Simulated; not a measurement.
# Cu2O4Ga2, PBE with spin-orbit coupling: a self-consistent calculation at fixed positions

Program: an electronic-structure code (development build), plane waves with its own PAW datasets. The cell matches entry 1531589 of the Crystallography Open Database, at 0.963 times its volume per atom.

## Input

Lengths are in Å, energies in eV and positions fractional. Keys for the starting density, mixing and convergence are left out.

```yaml
crystal:
  lattice:
    - [2.97385678, 0.0, 0.0]
    - [-1.48692839, 2.57543306, 0.0]
    - [0.0, 0.0, 11.29976689]
  atoms:
    - { symbol: Cu, position: [0.3333, 0.6667, 0.25], spin: 1, spin_axis: [0.0, 0.0, 1.0] }
    - { symbol: Cu, position: [0.6666, 0.3333, 0.75], spin: 1, spin_axis: [0.0, 0.0, 1.0] }
    - { symbol: O, position: [0.3333, 0.6667, 0.0882] }
    - { symbol: O, position: [0.6666, 0.3333, 0.5882] }
    - { symbol: O, position: [0.3333, 0.6667, 0.4118] }
    - { symbol: O, position: [0.6667, 0.3334, 0.9118] }
    - { symbol: Ga, position: [0.0, 0.0, 0.0] }
    - { symbol: Ga, position: [0.0, 0.0, 0.5] }
kpoints:
  mp_grid: { grid: [7, 7, 2], shift: [0.0, 0.0, 0.5] }
magnetization:
  noncollinear: true
  spin_orbit: true
scf:
  occupations: { method: fermi_dirac }
hamiltonian:
  pseudopotentials: { kind: paw_fr }
  xc: pbe
basis:
  ecutwfc: 420
```

## Result

- Free energy: -23087.4426 eV per cell, -2885.9303 eV per atom (its zero depends on the PAW datasets)
- Energy extrapolated to zero smearing: -23087.4424 eV per cell
- Valence electrons: 88
- k-points at the start of the run: 98
- Spin: spinor wavefunctions, with every site's spin moment under 0.01 μB

Electrons near each atom are the smooth valence density's integral over a sphere (radii in Å: Cu 1.40, O 0.95, Ga 1.40). The spheres may overlap, only waves up to 11 Å⁻¹ are summed, and the values aren't ionic charges.

| Atom | Electrons |
|---|---|
| Cu 1 | 19.06 |
| Cu 2 | 19.06 |
| O 3 | 5.78 |
| O 4 | 5.78 |
| O 5 | 5.78 |
| O 6 | 5.78 |
| Ga 7 | 12.94 |
| Ga 8 | 12.94 |

Long-wave Fourier components of the smooth valence density, as the integral over the cell of the density times exp(-iG·r), in electrons:

| h k l | d, Å | Re | Im |
|---|---|---|---|
| 0 0 2 | 5.650 | -2.21 | 0.00 |
| 0 0 4 | 2.825 | 35.5 | 0.00 |
| 1 0 0 | 2.575 | -4.92 | -0.01 |
| 1 -1 0 | 2.575 | -4.92 | -0.01 |
| 0 1 0 | 2.575 | -4.91 | 0.00 |
| 1 0 1 | 2.511 | -30.1 | -0.01 |
| 1 0 -1 | 2.511 | 30.1 | 0.01 |
| 1 -1 1 | 2.511 | 30.1 | 0.01 |
| 1 -1 -1 | 2.511 | -30.1 | -0.01 |
| 0 1 1 | 2.511 | 30.1 | 0.00 |
| 0 1 -1 | 2.511 | -30.1 | 0.00 |
| 1 0 2 | 2.343 | 25.1 | 0.01 |
| 1 0 -2 | 2.343 | 25.1 | 0.00 |
| 1 -1 2 | 2.343 | 25.1 | 0.00 |

This state isn't known to be the ground state.
